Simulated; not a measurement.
# In2Se4Tl2, a composed functional: a self-consistent calculation at fixed positions

Program: an electronic-structure code (development build), plane waves with its own PAW datasets. The cell is a known structure type with other elements put in, at an estimated volume, with no exact symmetry. It was generated, and needn't be a real material.

## Input

Lengths are in Å, energies in eV and positions fractional. Keys for the starting density, mixing and convergence are left out.

```yaml
crystal:
  lattice:
    - [-4.08735359, 4.06977541, 3.37292054]
    - [4.13561616, -4.02087242, 3.37216423]
    - [4.02927686, 3.96279469, -3.31520648]
  atoms:
    - { symbol: In, position: [0.758014, 0.228777, 0.423162] }
    - { symbol: In, position: [0.304949, 0.801946, 0.511668] }
    - { symbol: Se, position: [0.704419, 0.178957, 0.793129] }
    - { symbol: Se, position: [0.213265, 0.287805, 0.501866] }
    - { symbol: Se, position: [0.258263, 0.791381, 0.149578] }
    - { symbol: Se, position: [0.7887, 0.651589, 0.490436] }
    - { symbol: Tl, position: [0.251681, 0.263177, 0.050556] }
    - { symbol: Tl, position: [0.728185, 0.728315, 0.974149] }
kpoints:
  mp_grid: { grid: [4, 4, 3], shift: [0.0, 0.0, 0.5] }
magnetization:
  spin_polarized: false
scf:
  occupations: { method: gaussian, width: 0.0269 }
  lower_state_search: "off"
hamiltonian:
  pseudopotentials: { kind: paw }
  xc: { exchange: b88, correlation: vwn5 }
basis:
  ecutwfc: 420
```

## Result

- Free energy: -56592.6600 eV per cell, -7074.0825 eV per atom (its zero depends on the PAW datasets)
- Energy extrapolated to zero smearing: -56592.6600 eV per cell
- Valence electrons: 116
- k-points at the start of the run: 26
- Spin: not polarised

Electrons near each atom are the smooth valence density's integral over a sphere (radii in Å: In 1.40, Se 1.40, Tl 1.40). The spheres may overlap, only waves up to 11 Å⁻¹ are summed, and the values aren't ionic charges.

| Atom | Electrons |
|---|---|
| In 1 | 11.42 |
| In 2 | 11.67 |
| Se 3 | 15.19 |
| Se 4 | 14.93 |
| Se 5 | 15.20 |
| Se 6 | 14.96 |
| Tl 7 | 11.23 |
| Tl 8 | 11.20 |

Long-wave Fourier components of the smooth valence density, as the integral over the cell of the density times exp(-iG·r), in electrons:

| h k l | d, Å | Re | Im |
|---|---|---|---|
| 1 -1 0 | 5.767 | -6.17 | -2.11 |
| 0 0 1 | 5.684 | -16.1 | -4.25 |
| 0 1 0 | 5.236 | 0.74 | -1.84 |
| 1 0 0 | 5.202 | -2.59 | -0.10 |
| 1 0 -1 | 5.163 | 15.9 | 0.32 |
| 0 1 -1 | 5.128 | -5.17 | 3.40 |
| 1 -1 -1 | 4.082 | 8.02 | 2.09 |
| 1 -1 1 | 4.016 | 0.26 | 1.64 |
| 1 1 -1 | 3.372 | 12.7 | 9.60 |
| 1 -2 0 | 3.225 | -37.6 | 8.51 |
| 0 1 1 | 3.214 | 19.2 | 7.76 |
| 2 -1 -1 | 3.209 | -32.9 | 3.85 |
| 2 -1 0 | 3.201 | 17.8 | -4.04 |
| 1 0 1 | 3.190 | -23.6 | -6.42 |

This state isn't known to be the ground state.
